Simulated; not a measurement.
# CoN3Ca2, a composed functional: a self-consistent calculation at fixed positions

Program: an electronic-structure code (development build), plane waves with its own PAW datasets. The cell is a known structure type with other elements put in, then strained and with its atoms displaced. It was generated, and needn't be a real material.

## Input

Lengths are in Å, energies in eV and positions fractional. Keys for the starting density, mixing and convergence are left out.

```yaml
crystal:
  lattice:
    - [2.451793, 2.325113, 0.005995]
    - [2.450315, -2.323546, 0.007105]
    - [1.527944, 0.003112, -10.84355]
  atoms:
    - { symbol: Co, position: [0.716412, 0.73017, 0.487326], spin: 3.0 }
    - { symbol: "N", position: [0.17475, 0.1971, 0.5056], spin: 0.0 }
    - { symbol: "N", position: [0.862525, 0.820952, 0.323654], spin: 0.0 }
    - { symbol: Ca, position: [0.27457, 0.342815, 0.268041], spin: 0.0 }
    - { symbol: Ca, position: [0.187838, 0.187715, 0.71653], spin: 0.0 }
    - { symbol: "N", position: [0.779523, 0.740583, 0.652065], spin: 0.0 }
kpoints:
  mp_grid: { grid: [5, 5, 2], shift: [0, 0, 0] }
magnetization:
  spin_polarized: true
scf:
  occupations: { method: fermi_dirac }
hamiltonian:
  pseudopotentials: { kind: paw }
  xc:
    exchange: pbe
    correlation: pbe
    exx: [{ coeff: 0.164, omega: 0.755 }, { coeff: 0.074 }]
basis:
  ecutwfc: 420
```

## Result

- Free energy: -9909.2497 eV per cell, -1651.5416 eV per atom (its zero depends on the PAW datasets)
- Energy extrapolated to zero smearing: -9909.2305 eV per cell
- Valence electrons: 52
- k-points at the start of the run: 26
- Spin: collinear
- Total spin moment of the cell: about 2.0 μB

Electrons near each atom are the smooth valence density's integral over a sphere (radii in Å: Co 1.39, N 1.02, Ca 1.40). The spheres may overlap, only waves up to 11 Å⁻¹ are summed, and the values aren't ionic charges. The spin moments are the program's own, from other spheres that don't overlap.

| Atom | Electrons | Spin moment, μB |
|---|---|---|
| Co 1 | 16.88 | 2.17 |
| N 2 | 4.48 | -0.77 |
| N 3 | 4.84 | 0.21 |
| Ca 4 | 8.67 | 0.03 |
| Ca 5 | 8.67 | 0.01 |
| N 6 | 4.76 | -0.12 |

Long-wave Fourier components of the smooth valence density, as its integral over the cell times exp(-iG·r), in electrons:

| h k l | d, Å | Re | Im |
|---|---|---|---|
| 0 0 1 | 10.848 | -29.5 | -1.69 |
| 0 0 2 | 5.424 | -0.06 | -0.05 |
| 0 0 3 | 3.616 | -2.73 | -0.04 |
| 1 0 0 | 3.359 | 3.55 | 4.34 |
| 0 1 0 | 3.357 | 0.00 | 5.90 |
| 1 0 1 | 3.298 | -0.59 | -9.04 |
| 0 1 1 | 3.296 | 1.32 | -7.12 |
| 1 0 -1 | 3.126 | -0.96 | -12.3 |
| 0 1 -1 | 3.125 | -1.78 | -14.9 |
| 1 0 2 | 2.986 | -5.68 | 16.0 |
| 0 1 2 | 2.983 | -2.72 | 14.6 |
| 1 0 -2 | 2.741 | -1.71 | 16.0 |
| 0 1 -2 | 2.741 | 2.12 | 15.0 |
| 0 0 4 | 2.712 | 19.1 | 3.86 |

This state isn't known to be the ground state.
